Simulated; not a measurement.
# K2S2Sb2, BLYP: a self-consistent calculation at fixed positions

Program: an electronic-structure code (development build), plane waves with its own PAW datasets. The cell is a known structure type with other elements put in, at an estimated volume. It was generated, and needn't be a real material.

## Input

Lengths are in Å, energies in eV and positions fractional. Keys for the starting density, mixing and convergence are left out.

```yaml
crystal:
  lattice:
    - [4.620212, 0.0, 0.0]
    - [-2.310106, 4.001226, 0.0]
    - [0.0, 0.0, 10.685513]
  atoms:
    - { symbol: K, position: [0.0, 0.0, 0.0] }
    - { symbol: K, position: [0.0, 0.0, 0.5] }
    - { symbol: S, position: [0.3333, 0.6667, 0.75] }
    - { symbol: S, position: [0.6666, 0.3333, 0.25] }
    - { symbol: Sb, position: [0.3333, 0.6667, 0.25] }
    - { symbol: Sb, position: [0.6666, 0.3333, 0.75] }
kpoints:
  mp_grid: { grid: [5, 5, 2], shift: [0.0, 0.0, 0.5] }
magnetization:
  spin_polarized: false
scf:
  occupations: { method: fermi_dirac }
  lower_state_search: "off"
hamiltonian:
  pseudopotentials: { kind: paw }
  xc: blyp
basis:
  ecutwfc: 420
```

## Result

- Free energy: -17904.8581 eV per cell, -2984.1430 eV per atom (its zero depends on the PAW datasets)
- Energy extrapolated to zero smearing: -17904.7951 eV per cell
- Valence electrons: 60
- k-points at the start of the run: 9
- Spin: not polarised

Electrons near each atom are the smooth valence density's integral over a sphere (radii in Å: K 1.40, S 1.32, Sb 1.40). The spheres may overlap, only waves up to 11 Å⁻¹ are summed, and the values aren't ionic charges.

| Atom | Electrons |
|---|---|
| K 1 | 7.81 |
| K 2 | 7.81 |
| S 3 | 5.27 |
| S 4 | 5.27 |
| Sb 5 | 13.05 |
| Sb 6 | 13.05 |

Long-wave Fourier components of the smooth valence density, as its integral over the cell times exp(-iG·r), in electrons:

| h k l | d, Å | Re | Im |
|---|---|---|---|
| 0 0 2 | 5.343 | -19.6 | 0.00 |
| 0 1 0 | 4.001 | -2.51 | 0.00 |
| 1 0 0 | 4.001 | -2.52 | 0.00 |
| 1 -1 0 | 4.001 | -2.52 | 0.00 |
| 0 1 1 | 3.747 | 11.9 | 0.00 |
| 0 1 -1 | 3.747 | -11.9 | 0.00 |
| 1 0 1 | 3.747 | -11.9 | 0.00 |
| 1 0 -1 | 3.747 | 11.9 | 0.00 |
| 1 -1 1 | 3.747 | 11.9 | 0.00 |
| 1 -1 -1 | 3.747 | -11.9 | 0.00 |
| 0 1 2 | 3.203 | 22.9 | 0.00 |
| 0 1 -2 | 3.203 | 22.9 | 0.00 |
| 1 0 2 | 3.203 | 22.9 | 0.00 |
| 1 0 -2 | 3.203 | 22.9 | 0.00 |

This state isn't known to be the ground state.
